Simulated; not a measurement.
# La, PBE: a self-consistent calculation at fixed positions

Program: an electronic-structure code (development build), plane waves with its own PAW datasets. The cell is a known structure type with other elements put in, at an estimated volume. It was generated, and needn't be a real material.

## Input

Lengths are in Å, energies in eV and positions fractional. Keys for the starting density, mixing and convergence are left out.

```yaml
crystal:
  lattice:
    - [-2.36483, 2.36483, 2.36483]
    - [2.36483, -2.36483, 2.36483]
    - [2.36483, 2.36483, -2.36483]
  atoms:
    - { symbol: La, position: [0.0, 0.0, 0.0] }
kpoints:
  mp_grid: { grid: [5, 5, 5], shift: [0.5, 0.5, 0.5] }
magnetization:
  spin_polarized: false
scf:
  occupations: { method: fermi_dirac }
  lower_state_search: "off"
hamiltonian:
  pseudopotentials: { kind: paw }
  xc: pbe
basis:
  ecutwfc: 420
```

## Result

- Free energy: -6249.7267 eV per cell, -6249.7267 eV per atom (its zero depends on the PAW datasets)
- Energy extrapolated to zero smearing: -6249.6804 eV per cell
- Valence electrons: 11
- k-points at the start of the run: 10
- Spin: not polarised

Electrons near each atom are the smooth valence density's integral over a sphere (radii in Å: La 1.40). The spheres may overlap, only waves up to 11 Å⁻¹ are summed, and the values aren't ionic charges.

| Atom | Electrons |
|---|---|
| La 1 | 8.10 |

Long-wave Fourier components of the smooth valence density, as its integral over the cell times exp(-iG·r), in electrons:

| h k l | d, Å | Re | Im |
|---|---|---|---|
| 0 0 1 | 3.344 | 4.62 | 0.00 |
| 0 1 0 | 3.344 | 4.62 | 0.00 |
| 0 1 -1 | 3.344 | 4.62 | 0.00 |
| 1 0 0 | 3.344 | 4.62 | 0.00 |
| 1 0 -1 | 3.344 | 4.62 | 0.00 |
| 1 -1 0 | 3.344 | 4.62 | 0.00 |
| 1 1 -1 | 2.365 | 2.54 | 0.00 |
| 1 -1 1 | 2.365 | 2.54 | 0.00 |
| 1 -1 -1 | 2.365 | 2.54 | 0.00 |
| 0 1 1 | 1.931 | 1.25 | 0.00 |
| 0 1 -2 | 1.931 | 1.25 | 0.00 |
| 0 2 -1 | 1.931 | 1.25 | 0.00 |
| 1 0 1 | 1.931 | 1.25 | 0.00 |
| 1 0 -2 | 1.931 | 1.25 | 0.00 |

This state isn't known to be the ground state.
